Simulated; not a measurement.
# Ru2Li2K2, PBE with spin-orbit coupling: a self-consistent calculation at fixed positions

Program: an electronic-structure code (development build), plane waves with its own PAW datasets. The cell is a known structure type with other elements put in, at an estimated volume. It was generated, and needn't be a real material.

## Input

Lengths are in Å, energies in eV and positions fractional. Keys for the starting density, mixing and convergence are left out.

```yaml
crystal:
  lattice:
    - [4.449635, 0.0, 0.0]
    - [0.0, 4.449635, 0.0]
    - [0.0, 0.0, 7.096061]
  atoms:
    - { symbol: Ru, position: [0.25, 0.25, 0.2056], spin: 2, spin_axis: [1.0, 0.0, 0.0] }
    - { symbol: Ru, position: [0.75, 0.75, 0.7944], spin: 2, spin_axis: [1.0, 0.0, 0.0] }
    - { symbol: Li, position: [0.75, 0.25, 0.0] }
    - { symbol: Li, position: [0.25, 0.75, 0.0] }
    - { symbol: K, position: [0.25, 0.25, 0.67] }
    - { symbol: K, position: [0.75, 0.75, 0.33] }
kpoints:
  mp_grid: { grid: [4, 4, 3], shift: [0.0, 0.0, 0.5] }
magnetization:
  noncollinear: true
  spin_orbit: true
scf:
  occupations: { method: fermi_dirac }
hamiltonian:
  pseudopotentials: { kind: paw_fr }
  xc: pbe
basis:
  ecutwfc: 420
```

## Result

- Free energy: -15238.6505 eV per cell, -2539.7751 eV per atom (its zero depends on the PAW datasets)
- Energy extrapolated to zero smearing: -15238.5476 eV per cell
- Valence electrons: 56
- k-points at the start of the run: 18
- Spin: spinor wavefunctions
- Total spin moment of the cell: about (4.0, 0.0, 0.0) μB

Electrons near each atom are the smooth valence density's integral over a sphere (radii in Å: Ru 1.40, Li 1.40, K 1.40). The spheres may overlap, only waves up to 11 Å⁻¹ are summed, and the values aren't ionic charges. The spin moments are the program's own, under a smooth weight round each atom that overlaps its neighbours', so an atom can show some of a neighbour's spin and they needn't add up to the total.

| Atom | Electrons | Spin moment (x, y, z), μB |
|---|---|---|
| Ru 1 | 14.79 | 1.55, 0.00, 0.00 |
| Ru 2 | 14.79 | 1.55, 0.00, 0.00 |
| Li 3 | 2.88 | -0.01, 0.00, 0.00 |
| Li 4 | 2.88 | -0.01, 0.00, 0.00 |
| K 5 | 7.92 | 0.01, 0.00, 0.00 |
| K 6 | 7.92 | 0.01, 0.00, 0.00 |

Long-wave Fourier components of the smooth valence density, as its integral over the cell times exp(-iG·r), in electrons:

| h k l | d, Å | Re | Im |
|---|---|---|---|
| 0 0 1 | 7.096 | 5.88 | 0.00 |
| 0 1 1 | 3.770 | -11.6 | 0.00 |
| 0 1 -1 | 3.770 | 11.6 | 0.00 |
| 1 0 1 | 3.770 | -11.6 | 0.00 |
| 1 0 -1 | 3.770 | 11.6 | 0.00 |
| 0 0 2 | 3.548 | -20.8 | 0.00 |
| 1 1 0 | 3.146 | -26.8 | 0.00 |
| 1 -1 0 | 3.146 | 26.8 | 0.00 |
| 1 1 1 | 2.876 | 3.14 | 0.00 |
| 1 1 -1 | 2.876 | 3.14 | 0.00 |
| 1 -1 1 | 2.876 | -3.14 | 0.00 |
| 1 -1 -1 | 2.876 | -3.14 | 0.00 |
| 0 1 2 | 2.774 | -17.5 | 0.00 |
| 0 1 -2 | 2.774 | 17.5 | 0.00 |

This state isn't known to be the ground state.
